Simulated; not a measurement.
# Cs4H4, r2SCAN: a self-consistent calculation at fixed positions

Program: an electronic-structure code (development build), plane waves with its own PAW datasets. The cell is a slab in vacuum. It was generated, and needn't be a real material.

## Input

Lengths are in Å, energies in eV and positions fractional. Keys for the starting density, mixing and convergence are left out.

```yaml
crystal:
  lattice:
    - [4.38056, 0.0, 0.0]
    - [-2.306474, 3.983869, 0.0]
    - [0.0, 0.0, 25.904153]
  atoms:
    - { symbol: Cs, position: [0.976892, 0.131242, 0.03432] }
    - { symbol: Cs, position: [0.619911, 0.550319, 0.184111] }
    - { symbol: Cs, position: [0.373055, 0.825529, 0.321536] }
    - { symbol: Cs, position: [0.993544, 0.171007, 0.445534] }
    - { symbol: H, position: [0.265011, 0.755888, 0.108753] }
    - { symbol: H, position: [0.908619, 0.145373, 0.245758] }
    - { symbol: H, position: [0.670734, 0.593586, 0.386138] }
    - { symbol: H, position: [0.324885, 0.883277, 0.522759] }
kpoints:
  mp_grid: { grid: [5, 5, 1], shift: [0.5, 0.5, 0.0] }
magnetization:
  spin_polarized: false
scf:
  occupations: { method: fermi_dirac }
  lower_state_search: "off"
hamiltonian:
  pseudopotentials: { kind: paw }
  xc: r2scan
basis:
  ecutwfc: 500
```

## Result

- Free energy: -22807.1680 eV per cell, -2850.8960 eV per atom (its zero depends on the PAW datasets)
- Energy extrapolated to zero smearing: -22807.1092 eV per cell
- Valence electrons: 40
- k-points at the start of the run: 13
- Spin: not polarised

Electrons near each atom are the smooth valence density's integral over a sphere (radii in Å: Cs 1.40, H 0.66). The spheres may overlap, only waves up to 11 Å⁻¹ are summed, and the values aren't ionic charges.

| Atom | Electrons |
|---|---|
| Cs 1 | 6.67 |
| Cs 2 | 6.69 |
| Cs 3 | 6.70 |
| Cs 4 | 6.68 |
| H 5 | 0.60 |
| H 6 | 0.61 |
| H 7 | 0.63 |
| H 8 | 0.53 |

Long-wave Fourier components of the smooth valence density, as its integral over the cell times exp(-iG·r), in electrons:

| h k l | d, Å | Re | Im |
|---|---|---|---|
| 0 0 1 | 25.904 | -1.04 | -23.0 |
| 0 0 2 | 12.952 | 3.46 | 1.71 |
| 0 0 3 | 8.635 | 1.32 | -7.25 |
| 0 0 4 | 6.476 | 3.47 | 1.01 |
| 0 0 5 | 5.181 | 3.55 | -4.18 |
| 0 0 6 | 4.317 | 6.04 | -2.34 |
| 0 1 0 | 3.984 | 3.51 | -0.47 |
| 0 1 1 | 3.938 | 1.35 | -0.18 |
| 0 1 -1 | 3.938 | -4.65 | -1.64 |
| 1 -1 0 | 3.885 | 3.36 | 7.39 |
| 1 -1 1 | 3.842 | 5.76 | -1.94 |
| 1 -1 -1 | 3.842 | 1.07 | 0.45 |
| 0 1 2 | 3.808 | 5.43 | -3.92 |
| 0 1 -2 | 3.808 | 6.16 | -11.1 |

This state isn't known to be the ground state.
